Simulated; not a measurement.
# Li2CaF8Hf, a composed functional: a self-consistent calculation at fixed positions

Program: an electronic-structure code (development build), plane waves with its own PAW datasets. The cell is strained, with displaced atoms. It was generated, and needn't be a real material.

## Input

Lengths are in Å, energies in eV and positions fractional. Keys for the starting density, mixing and convergence are left out.

```yaml
crystal:
  lattice:
    - [0.022717, 5.049727, -0.021467]
    - [5.021835, 0.022717, -0.055652]
    - [2.57963, 2.558345, -5.385287]
  atoms:
    - { symbol: Li, position: [0.492064, 0.501671, 0.001145] }
    - { symbol: Ca, position: [0.991131, 0.996089, 0.990896] }
    - { symbol: F, position: [0.54954, 0.703111, 0.182326] }
    - { symbol: F, position: [0.302345, 0.749992, 0.81911] }
    - { symbol: F, position: [0.261969, 0.130588, 0.169884] }
    - { symbol: F, position: [0.878191, 0.451894, 0.813161] }
    - { symbol: F, position: [0.016084, 0.616734, 0.36413] }
    - { symbol: F, position: [0.389548, 0.372363, 0.641717] }
    - { symbol: F, position: [0.643947, 0.034584, 0.349979] }
    - { symbol: F, position: [0.985843, 0.980664, 0.64159] }
    - { symbol: Hf, position: [0.245892, 0.738246, 0.509743] }
    - { symbol: Li, position: [0.748526, 0.240515, 0.510255] }
kpoints:
  mp_grid: { grid: [4, 4, 4], shift: [0.5, 0.0, 0.5] }
magnetization:
  spin_polarized: false
scf:
  occupations: { method: fermi_dirac }
  lower_state_search: "off"
hamiltonian:
  pseudopotentials: { kind: paw }
  xc: { exchange: { rpbe: 0.55, b88: 0.45 }, correlation: pbe }
basis:
  ecutwfc: 420
```

## Result

- Free energy: -24476.8508 eV per cell, -2039.7376 eV per atom (its zero depends on the PAW datasets)
- Energy extrapolated to zero smearing: -24476.8508 eV per cell
- Valence electrons: 98
- k-points at the start of the run: 32
- Spin: not polarised

Electrons near each atom are the smooth valence density's integral over a sphere (radii in Å: Li 1.40, Ca 1.40, F 0.96, Hf 1.40). The spheres may overlap, only waves up to 11 Å⁻¹ are summed, and the values aren't ionic charges.

| Atom | Electrons |
|---|---|
| Li 1 | 3.81 |
| Ca 2 | 8.59 |
| F 3 | 6.78 |
| F 4 | 6.78 |
| F 5 | 6.76 |
| F 6 | 6.80 |
| F 7 | 6.80 |
| F 8 | 6.82 |
| F 9 | 6.77 |
| F 10 | 6.82 |
| Hf 11 | 24.53 |
| Li 12 | 3.47 |

Long-wave Fourier components of the smooth valence density, as its integral over the cell times exp(-iG·r), in electrons:

| h k l | d, Å | Re | Im |
|---|---|---|---|
| 0 0 1 | 5.346 | -19.4 | 2.07 |
| 0 1 1 | 4.583 | 5.06 | -23.4 |
| 1 0 1 | 4.580 | 4.99 | 24.0 |
| 1 0 0 | 4.551 | 5.41 | -23.7 |
| 0 1 0 | 4.507 | 3.47 | 23.9 |
| 1 1 1 | 3.576 | -13.5 | -0.84 |
| 1 -1 0 | 3.545 | -13.6 | 0.55 |
| 1 1 2 | 3.002 | 22.9 | 1.42 |
| 1 -1 -1 | 2.967 | 21.8 | 0.64 |
| 1 1 0 | 2.943 | 24.1 | 2.45 |
| 1 -1 1 | 2.941 | 25.9 | -1.33 |
| 0 1 2 | 2.936 | -2.52 | 6.62 |
| 1 0 2 | 2.923 | -4.30 | -5.67 |
| 1 0 -1 | 2.900 | -4.95 | 5.25 |

This state isn't known to be the ground state.
